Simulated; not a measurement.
# Na4Cr4Se8, PBE +U: a self-consistent calculation at fixed positions

Program: an electronic-structure code (development build), plane waves with its own PAW datasets. The cell is a slab in vacuum. It was generated, and needn't be a real material.

## Input

Lengths are in Å, energies in eV and positions fractional. Keys for the starting density, mixing and convergence are left out.

```yaml
crystal:
  lattice:
    - [8.09272, 0.0, 0.0]
    - [0.00703, -3.729079, 0.0]
    - [0.0, 0.0, 17.889365]
  atoms:
    - { symbol: Na, position: [0.401298, 0.168361, 0.07954] }
    - { symbol: Na, position: [0.18139, 0.689649, 0.205805] }
    - { symbol: Na, position: [0.968296, 0.210806, 0.393952] }
    - { symbol: Na, position: [0.802039, 0.595692, 0.529282] }
    - { symbol: Cr, position: [0.925806, 0.206559, 0.088519], spin: 3.0 }
    - { symbol: Cr, position: [0.663805, 0.681272, 0.237636], spin: 3.0 }
    - { symbol: Cr, position: [0.441879, 0.102189, 0.395466], spin: 3.0 }
    - { symbol: Cr, position: [0.268732, 0.616928, 0.518455], spin: 3.0 }
    - { symbol: Se, position: [0.687592, 0.739747, 0.078692] }
    - { symbol: Se, position: [0.451716, 0.220154, 0.233638] }
    - { symbol: Se, position: [0.269888, 0.647707, 0.366567] }
    - { symbol: Se, position: [0.12377, 0.051294, 0.532999] }
    - { symbol: Se, position: [0.090563, 0.730803, 0.056976] }
    - { symbol: Se, position: [0.885203, 0.183241, 0.214341] }
    - { symbol: Se, position: [0.651102, 0.693354, 0.38517] }
    - { symbol: Se, position: [0.495692, 0.173138, 0.519535] }
kpoints:
  mp_grid: { grid: [3, 5, 1], shift: [0.0, 0.0, 0.0] }
magnetization:
  spin_polarized: true
scf:
  occupations: { method: gaussian, width: 0.0272 }
hamiltonian:
  pseudopotentials: { kind: paw }
  xc: pbe
  hubbard:
    projectors: all-electron-ortho-atomic
    sites: [{ species: Cr, l: d, u: 3.95, j: 0.82 }]
basis:
  ecutwfc: 420
```

## Result

- Free energy: -63209.5071 eV per cell, -3950.5942 eV per atom (its zero depends on the PAW datasets)
- Energy extrapolated to zero smearing: -63209.5062 eV per cell
- Valence electrons: 220
- k-points at the start of the run: 8
- Spin: collinear

Electrons near each atom are the smooth valence density's integral over a sphere (radii in Å: Na 1.40, Cr 1.40, Se 1.40). The spheres may overlap, only waves up to 11 Å⁻¹ are summed, and the values aren't ionic charges. The spin moments are the program's own, from other spheres that don't overlap.

| Atom | Electrons | Spin moment, μB |
|---|---|---|
| Na 1 | 8.27 | 0.00 |
| Na 2 | 8.33 | 0.00 |
| Na 3 | 8.25 | 0.01 |
| Na 4 | 8.22 | 0.01 |
| Cr 5 | 13.42 | 2.75 |
| Cr 6 | 13.07 | 3.09 |
| Cr 7 | 13.66 | 2.64 |
| Cr 8 | 13.73 | 2.77 |
| Se 9 | 14.99 | -0.23 |
| Se 10 | 15.12 | -0.17 |
| Se 11 | 15.24 | -0.14 |
| Se 12 | 15.53 | -0.08 |
| Se 13 | 15.23 | -0.08 |
| Se 14 | 15.19 | -0.15 |
| Se 15 | 15.19 | -0.12 |
| Se 16 | 15.23 | -0.11 |

Long-wave Fourier components of the smooth valence density, as the integral over the cell of the density times exp(-iG·r), in electrons:

| h k l | d, Å | Re | Im |
|---|---|---|---|
| 0 0 1 | 17.889 | -37.0 | -106 |
| 0 0 2 | 8.945 | 36.7 | -22.6 |
| 1 0 0 | 8.093 | -12.3 | -6.01 |
| 1 0 1 | 7.373 | 37.1 | 36.7 |
| 1 0 -1 | 7.373 | 15.4 | 12.5 |
| 1 0 2 | 6.001 | 18.2 | -44.6 |
| 1 0 -2 | 6.001 | 0.06 | 5.80 |
| 0 0 3 | 5.963 | -30.5 | -22.0 |
| 1 0 3 | 4.801 | 0.58 | -2.39 |
| 1 0 -3 | 4.801 | -6.12 | 7.04 |
| 0 0 4 | 4.472 | 15.2 | -31.8 |
| 2 0 0 | 4.046 | 2.45 | -4.41 |
| 2 0 1 | 3.947 | 13.4 | -2.52 |
| 2 0 -1 | 3.947 | 1.11 | 2.21 |

A later search on this cell and these settings reached a state 1.5 meV per atom lower, so the state above isn't the ground state.
